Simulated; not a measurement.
# Gd2Pb6, revPBE +U: a self-consistent calculation at fixed positions

Program: an electronic-structure code (development build), plane waves with its own PAW datasets. The cell is a crystal's, with a point defect. It was generated, and needn't be a real material.

## Input

Lengths are in Å, energies in eV and positions fractional. Keys for the starting density, mixing and convergence are left out.

```yaml
crystal:
  lattice:
    - [4.762245, 0.004968, -4.755001]
    - [-0.016101, 4.763597, -0.021069]
    - [4.725056, -0.03717, 4.717812]
  atoms:
    - { symbol: Gd, position: [0.008716, 0.998583, 0.989113] }
    - { symbol: Pb, position: [0.494098, 0.980187, 0.503841] }
    - { symbol: Gd, position: [0.244425, 0.517881, 0.737015] }
    - { symbol: Pb, position: [0.733513, 0.490271, 0.260469] }
    - { symbol: Pb, position: [0.006976, 0.026477, 0.499069] }
    - { symbol: Pb, position: [0.48129, 0.02223, 0.002191] }
    - { symbol: Pb, position: [0.250027, 0.516925, 0.244358] }
    - { symbol: Pb, position: [0.750569, 0.510865, 0.736244] }
kpoints:
  mp_grid: { grid: [3, 4, 3], shift: [0.0, 0.5, 0.5] }
magnetization:
  spin_polarized: false
scf:
  occupations: { method: gaussian, width: 0.0833 }
hamiltonian:
  pseudopotentials: { kind: paw }
  xc: revpbe
  hubbard:
    projectors: all-electron-ortho-atomic
    sites: [{ species: Gd, l: f, u_eff: 6.37 }]
basis:
  ecutwfc: 420
```

## Result

- Free energy: -90167.9154 eV per cell, -11270.9894 eV per atom (its zero depends on the PAW datasets)
- Energy extrapolated to zero smearing: -90167.9096 eV per cell
- Valence electrons: 120
- k-points at the start of the run: 18
- Spin: not polarised

Electrons near each atom are the smooth valence density's integral over a sphere (radii in Å: Gd 1.40, Pb 1.40). The spheres may overlap, only waves up to 11 Å⁻¹ are summed, and the values aren't ionic charges.

| Atom | Electrons |
|---|---|
| Gd 1 | 16.01 |
| Pb 2 | 12.08 |
| Gd 3 | 16.04 |
| Pb 4 | 12.04 |
| Pb 5 | 12.14 |
| Pb 6 | 12.12 |
| Pb 7 | 12.14 |
| Pb 8 | 12.11 |

Eigenvalues of the Hubbard occupation matrices (for one spin):

- Gd 1 4f: 0.00 0.00 0.00 0.98 0.98 0.98 0.98
- Gd 3 4f: 0.00 0.00 0.00 0.98 0.98 0.98 0.98

Long-wave Fourier components of the smooth valence density, as the integral over the cell of the density times exp(-iG·r), in electrons:

| h k l | d, Å | Re | Im |
|---|---|---|---|
| 1 0 0 | 6.730 | 3.12 | -7.05 |
| 0 0 1 | 6.677 | 0.98 | 4.79 |
| 0 1 0 | 4.763 | -0.13 | 1.00 |
| 1 0 1 | 4.744 | 6.90 | 0.42 |
| 1 0 -1 | 4.736 | 0.08 | -4.39 |
| 0 1 -1 | 3.898 | 7.30 | 1.49 |
| 1 1 0 | 3.891 | 6.15 | -0.38 |
| 1 -1 0 | 3.885 | 1.77 | 2.00 |
| 0 1 1 | 3.857 | 3.88 | -3.28 |
| 1 1 -1 | 3.374 | 6.13 | 4.66 |
| 1 -1 1 | 3.373 | 0.40 | -3.96 |
| 2 0 0 | 3.365 | -0.15 | -1.96 |
| 1 1 1 | 3.350 | 0.13 | 2.06 |
| 1 -1 -1 | 3.344 | 6.52 | -4.02 |

This state isn't known to be the ground state. Spin polarisation was switched off, and a magnetic state may lie much lower.
